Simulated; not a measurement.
# Li4Pb2Zn2, r2SCAN: a self-consistent calculation at fixed positions

Program: an electronic-structure code (development build), plane waves with its own PAW datasets. The cell is disordered. It was generated, and needn't be a real material.

## Input

Lengths are in Å, energies in eV and positions fractional. Keys for the starting density, mixing and convergence are left out.

```yaml
crystal:
  lattice:
    - [5.814383, 0.074589, 0.684112]
    - [0.569038, 5.979941, -0.45415]
    - [-0.304372, -0.102941, 4.850044]
  atoms:
    - { symbol: Li, position: [0.479587, 0.781676, 0.359808] }
    - { symbol: Li, position: [0.368068, 0.523848, 0.84927] }
    - { symbol: Li, position: [0.400262, 0.989587, 0.890257] }
    - { symbol: Li, position: [0.92967, 0.618699, 0.198855] }
    - { symbol: Pb, position: [0.947992, 0.361446, 0.665762] }
    - { symbol: Pb, position: [0.545417, 0.300497, 0.317474] }
    - { symbol: Zn, position: [0.840829, 0.911551, 0.666004] }
    - { symbol: Zn, position: [0.983054, 0.059485, 0.173597] }
kpoints:
  mp_grid: { grid: [3, 3, 4], shift: [0.5, 0.5, 0.5] }
magnetization:
  spin_polarized: false
scf:
  occupations: { method: fermi_dirac }
  lower_state_search: "off"
hamiltonian:
  pseudopotentials: { kind: paw }
  xc: r2scan
basis:
  ecutwfc: 500
```

## Result

- Free energy: -31313.6558 eV per cell, -3914.2070 eV per atom (its zero depends on the PAW datasets)
- Energy extrapolated to zero smearing: -31313.6067 eV per cell
- Valence electrons: 64
- k-points at the start of the run: 18
- Spin: not polarised

Electrons near each atom are the smooth valence density's integral over a sphere (radii in Å: Li 1.40, Pb 1.40, Zn 1.40). The spheres may overlap, only waves up to 11 Å⁻¹ are summed, and the values aren't ionic charges.

| Atom | Electrons |
|---|---|
| Li 1 | 2.54 |
| Li 2 | 2.55 |
| Li 3 | 2.58 |
| Li 4 | 2.60 |
| Pb 5 | 12.07 |
| Pb 6 | 12.10 |
| Zn 7 | 11.10 |
| Zn 8 | 11.14 |

Long-wave Fourier components of the smooth valence density, as its integral over the cell times exp(-iG·r), in electrons:

| h k l | d, Å | Re | Im |
|---|---|---|---|
| 0 1 0 | 5.960 | 6.74 | -13.6 |
| 1 0 0 | 5.815 | 12.4 | 14.7 |
| 0 0 1 | 4.825 | -7.88 | -1.43 |
| 1 1 0 | 4.397 | 9.51 | 4.75 |
| 0 1 -1 | 3.966 | 10.9 | 5.38 |
| 1 -1 0 | 3.962 | 7.40 | 4.55 |
| 1 0 1 | 3.837 | -2.79 | 1.93 |
| 1 0 -1 | 3.600 | 4.37 | -16.1 |
| 0 1 1 | 3.566 | -2.80 | -0.25 |
| 1 1 -1 | 3.301 | 0.87 | 8.92 |
| 1 -1 1 | 3.252 | -9.18 | -5.72 |
| 1 1 1 | 3.201 | 4.49 | -15.3 |
| 0 2 0 | 2.980 | 4.75 | 12.2 |
| 2 0 0 | 2.907 | 19.8 | 14.9 |

This state isn't known to be the ground state.
